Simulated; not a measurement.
# In2S2, PBE: a self-consistent calculation at fixed positions

Program: an electronic-structure code (development build), plane waves with its own PAW datasets. The cell is a known structure type with other elements put in, then strained and with its atoms displaced. It was generated, and needn't be a real material.

## Input

Lengths are in Å, energies in eV and positions fractional. Keys for the starting density, mixing and convergence are left out.

```yaml
crystal:
  lattice:
    - [1.987044, 3.385387, -0.008967]
    - [-1.911267, 3.341637, -0.01252]
    - [0.005802, -0.020257, 6.404595]
  atoms:
    - { symbol: In, position: [0.333069, 0.337976, 0.99926] }
    - { symbol: In, position: [0.666865, 0.680916, 0.498647] }
    - { symbol: S, position: [0.323994, 0.34934, 0.388469] }
    - { symbol: S, position: [0.660269, 0.665707, 0.875275] }
kpoints:
  mp_grid: { grid: [5, 5, 3], shift: [0.5, 0.0, 0.0] }
magnetization:
  spin_polarized: false
scf:
  occupations: { method: fermi_dirac, width: 0.0167 }
  lower_state_search: "off"
hamiltonian:
  pseudopotentials: { kind: paw }
  xc: pbe
basis:
  ecutwfc: 420
```

## Result

- Free energy: -12997.9893 eV per cell, -3249.4973 eV per atom (its zero depends on the PAW datasets)
- Energy extrapolated to zero smearing: -12997.9865 eV per cell
- Valence electrons: 38
- k-points at the start of the run: 38
- Spin: not polarised

Electrons near each atom are the smooth valence density's integral over a sphere (radii in Å: In 1.40, S 1.32). The spheres may overlap, only waves up to 11 Å⁻¹ are summed, and the values aren't ionic charges.

| Atom | Electrons |
|---|---|
| In 1 | 11.79 |
| In 2 | 11.85 |
| S 3 | 5.64 |
| S 4 | 5.64 |

Long-wave Fourier components of the smooth valence density, as its integral over the cell times exp(-iG·r), in electrons:

| h k l | d, Å | Re | Im |
|---|---|---|---|
| 0 0 1 | 6.404 | -0.27 | 0.27 |
| 1 0 0 | 3.406 | -11.5 | -0.17 |
| 1 1 0 | 3.363 | -11.6 | 0.52 |
| 0 1 0 | 3.340 | -11.2 | 0.62 |
| 0 0 2 | 3.202 | 16.4 | 6.00 |
| 1 0 -1 | 3.009 | 2.95 | -9.49 |
| 1 0 1 | 3.005 | -3.13 | -9.91 |
| 1 1 -1 | 2.985 | -2.23 | 9.35 |
| 1 1 1 | 2.970 | 3.86 | 9.26 |
| 0 1 -1 | 2.967 | 2.31 | -10.0 |
| 0 1 1 | 2.955 | -3.40 | -9.85 |
| 1 0 -2 | 2.335 | -5.98 | 1.33 |
| 1 0 2 | 2.331 | -5.95 | -1.77 |
| 1 1 -2 | 2.326 | -6.34 | 2.02 |

This state isn't known to be the ground state.
